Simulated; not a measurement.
# SbIHf, PBE: a self-consistent calculation at fixed positions

Program: an electronic-structure code (development build), plane waves with its own PAW datasets. The cell is a known structure type with other elements put in, then strained and with its atoms displaced. It was generated, and needn't be a real material.

## Input

Lengths are in Å, energies in eV and positions fractional. Keys for the starting density, mixing and convergence are left out.

```yaml
crystal:
  lattice:
    - [4.009603, -0.00855, 0.001468]
    - [-2.012206, 3.483624, -0.014329]
    - [0.002309, -0.024689, 6.342664]
  atoms:
    - { symbol: Sb, position: [0.741182, 0.390931, 0.461074] }
    - { symbol: I, position: [0.25334, 0.603696, 0.670998] }
    - { symbol: Hf, position: [0.036856, 0.101246, 0.008857] }
kpoints:
  mp_grid: { grid: [5, 5, 3], shift: [0.5, 0.5, 0.5] }
magnetization:
  spin_polarized: false
scf:
  occupations: { method: fermi_dirac, width: 0.0355 }
  lower_state_search: "off"
hamiltonian:
  pseudopotentials: { kind: paw }
  xc: pbe
basis:
  ecutwfc: 420
```

## Result

- Free energy: -29712.2973 eV per cell, -9904.0991 eV per atom (its zero depends on the PAW datasets)
- Energy extrapolated to zero smearing: -29712.2924 eV per cell
- Valence electrons: 58
- k-points at the start of the run: 38
- Spin: not polarised

Electrons near each atom are the smooth valence density's integral over a sphere (radii in Å: Sb 1.40, I 1.40, Hf 1.40). The spheres may overlap, only waves up to 11 Å⁻¹ are summed, and the values aren't ionic charges.

| Atom | Electrons |
|---|---|
| Sb 1 | 13.52 |
| I 2 | 15.53 |
| Hf 3 | 23.64 |

Long-wave Fourier components of the smooth valence density, as its integral over the cell times exp(-iG·r), in electrons:

| h k l | d, Å | Re | Im |
|---|---|---|---|
| 0 0 1 | 6.343 | 3.59 | 8.47 |
| 1 -1 0 | 3.481 | 4.78 | 8.49 |
| 0 1 0 | 3.479 | -1.54 | -10.7 |
| 1 0 0 | 3.468 | 17.5 | -5.62 |
| 0 0 2 | 3.171 | 20.2 | -6.38 |
| 0 1 -1 | 3.061 | 31.9 | -1.55 |
| 1 -1 1 | 3.057 | 15.4 | 5.15 |
| 1 0 -1 | 3.047 | 6.53 | -6.90 |
| 1 -1 -1 | 3.046 | 32.5 | 14.8 |
| 0 1 1 | 3.040 | 17.2 | -14.0 |
| 1 0 1 | 3.038 | 28.4 | -8.84 |
| 0 1 -2 | 2.353 | 4.90 | -16.5 |
| 1 -1 2 | 2.349 | 20.6 | -2.36 |
| 1 0 -2 | 2.344 | 23.7 | 8.80 |

This state isn't known to be the ground state.
